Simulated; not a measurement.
# LiRhF6, PBE with spin-orbit coupling: a self-consistent calculation at fixed positions

Program: an electronic-structure code (development build), plane waves with its own PAW datasets. The cell matches entry 1531406 of the Crystallography Open Database, at 1.015 times its volume per atom.

## Input

Lengths are in Å, energies in eV and positions fractional. Keys for the starting density, mixing and convergence are left out.

```yaml
crystal:
  lattice:
    - [2.52288, 4.369753, 0.0]
    - [-2.52288, 4.369753, 0.0]
    - [0.0, -2.913169, 4.54263]
  atoms:
    - { symbol: Li, position: [0.5, 0.5, 0.5] }
    - { symbol: Rh, position: [0.0, 0.0, 0.0], spin: 1, spin_axis: [0.0, -0.53983, 0.84178] }
    - { symbol: F, position: [0.2352, 0.8902, 0.7615] }
    - { symbol: F, position: [0.6361, 0.2352, 0.7615] }
    - { symbol: F, position: [0.8902, 0.6361, 0.7615] }
    - { symbol: F, position: [0.7648, 0.1098, 0.2385] }
    - { symbol: F, position: [0.3639, 0.7648, 0.2385] }
    - { symbol: F, position: [0.1098, 0.3639, 0.2385] }
kpoints:
  mp_grid: { grid: [4, 4, 4], shift: [0.0, 0.0, 0.0] }
magnetization:
  noncollinear: true
  spin_orbit: true
scf:
  occupations: { method: cold, width: 0.023 }
hamiltonian:
  pseudopotentials: { kind: paw_fr }
  xc: pbe
total_charge: 2
basis:
  ecutwfc: 420
```

## Result

- Free energy: -11460.1829 eV per cell, -1432.5229 eV per atom (its zero depends on the PAW datasets)
- Energy extrapolated to zero smearing: -11460.1830 eV per cell
- Valence electrons: 60
- k-points at the start of the run: 36
- Spin: spinor wavefunctions
- Total spin moment of the cell: about (-0.2, -2.0, 0.1) μB

Electrons near each atom are the smooth valence density's integral over a sphere (radii in Å: Li 1.40, Rh 1.40, F 0.96). The spheres may overlap, only waves up to 11 Å⁻¹ are summed, and the values aren't ionic charges. The spin moments are the program's own, under a smooth weight round each atom that overlaps its neighbours', so an atom can show some of a neighbour's spin and they needn't add up to the total.

| Atom | Electrons | Spin moment (x, y, z), μB |
|---|---|---|
| Li 1 | 3.05 | 0.00, -0.03, 0.00 |
| Rh 2 | 17.04 | -0.08, -0.96, 0.02 |
| F 3 | 6.52 | -0.02, -0.21, 0.02 |
| F 4 | 6.52 | -0.02, -0.22, 0.01 |
| F 5 | 6.52 | -0.02, -0.21, -0.01 |
| F 6 | 6.52 | -0.02, -0.21, 0.02 |
| F 7 | 6.52 | -0.02, -0.22, 0.01 |
| F 8 | 6.52 | -0.02, -0.21, -0.01 |

Long-wave Fourier components of the smooth valence density, as its integral over the cell times exp(-iG·r), in electrons:

| h k l | d, Å | Re | Im |
|---|---|---|---|
| 0 0 1 | 4.543 | 13.5 | 0.00 |
| 0 1 0 | 4.161 | 12.9 | 0.00 |
| 1 0 0 | 4.161 | 12.9 | 0.00 |
| 1 1 -1 | 4.161 | 12.9 | 0.00 |
| 0 1 -1 | 3.678 | 18.3 | 0.00 |
| 1 0 -1 | 3.678 | 18.3 | 0.00 |
| 1 1 0 | 3.678 | 18.3 | 0.00 |
| 0 1 1 | 2.687 | 7.19 | 0.00 |
| 1 0 1 | 2.687 | 7.19 | 0.00 |
| 1 1 -2 | 2.687 | 7.19 | 0.00 |
| 1 -1 0 | 2.523 | -2.94 | 0.00 |
| 1 2 -1 | 2.523 | -2.94 | 0.00 |
| 2 1 -1 | 2.523 | -2.94 | 0.00 |
| 0 1 -2 | 2.313 | 4.96 | 0.00 |

This state isn't known to be the ground state.
